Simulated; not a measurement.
# SnO3K2Co2, a composed functional: a self-consistent calculation at fixed positions

Program: an electronic-structure code (development build), plane waves with its own PAW datasets. The cell is a crystal's, with a point defect. It was generated, and needn't be a real material.

## Input

Lengths are in Å, energies in eV and positions fractional. Keys for the starting density, mixing and convergence are left out.

```yaml
crystal:
  lattice:
    - [3.973771, -0.023262, 0.053015]
    - [-0.023262, 4.149045, 0.03025]
    - [0.110008, 0.062769, 8.069905]
  atoms:
    - { symbol: Sn, position: [0.758919, 0.247741, 0.997007] }
    - { symbol: O, position: [0.246276, 0.747963, 0.004212] }
    - { symbol: K, position: [0.249554, 0.261524, 0.659948] }
    - { symbol: K, position: [0.745223, 0.756547, 0.337596] }
    - { symbol: Co, position: [0.246876, 0.236461, 0.078159] }
    - { symbol: Co, position: [0.754548, 0.758041, 0.925459] }
    - { symbol: O, position: [0.252085, 0.241225, 0.315385] }
    - { symbol: O, position: [0.755657, 0.752034, 0.682999] }
kpoints:
  mp_grid: { grid: [5, 4, 3], shift: [0.0, 0.5, 0.5] }
magnetization:
  spin_polarized: false
scf:
  occupations: { method: fermi_dirac }
  lower_state_search: "off"
hamiltonian:
  pseudopotentials: { kind: paw }
  xc: { exchange: rpw86, correlation: lyp }
total_charge: 1
basis:
  ecutwfc: 420
```

## Result

- Free energy: -21212.8904 eV per cell, -2651.6113 eV per atom (its zero depends on the PAW datasets)
- Energy extrapolated to zero smearing: -21212.7531 eV per cell
- Valence electrons: 83
- k-points at the start of the run: 30
- Spin: not polarised

Electrons near each atom are the smooth valence density's integral over a sphere (radii in Å: Sn 1.40, O 0.95, K 1.40, Co 1.39). The spheres may overlap, only waves up to 11 Å⁻¹ are summed, and the values aren't ionic charges.

| Atom | Electrons |
|---|---|
| Sn 1 | 13.32 |
| O 2 | 5.52 |
| K 3 | 7.83 |
| K 4 | 7.83 |
| Co 5 | 17.48 |
| Co 6 | 17.30 |
| O 7 | 5.42 |
| O 8 | 5.40 |

Long-wave Fourier components of the smooth valence density, as its integral over the cell times exp(-iG·r), in electrons:

| h k l | d, Å | Re | Im |
|---|---|---|---|
| 0 0 1 | 8.067 | 33.7 | -0.33 |
| 0 1 0 | 4.149 | 2.17 | -4.98 |
| 0 0 2 | 4.034 | 18.8 | -0.42 |
| 1 0 0 | 3.973 | 1.31 | 4.81 |
| 0 1 1 | 3.712 | -9.72 | -5.46 |
| 0 1 -1 | 3.667 | 13.1 | -3.42 |
| 1 0 1 | 3.603 | -10.7 | 5.10 |
| 1 0 -1 | 3.526 | 13.2 | 4.15 |
| 0 1 2 | 2.914 | -21.2 | -3.09 |
| 1 -1 0 | 2.886 | 30.8 | 0.31 |
| 0 1 -2 | 2.870 | 22.7 | -3.57 |
| 1 0 2 | 2.869 | -22.1 | 3.83 |
| 1 1 0 | 2.852 | -30.5 | -0.06 |
| 1 0 -2 | 2.793 | 23.4 | 4.13 |

This state isn't known to be the ground state.
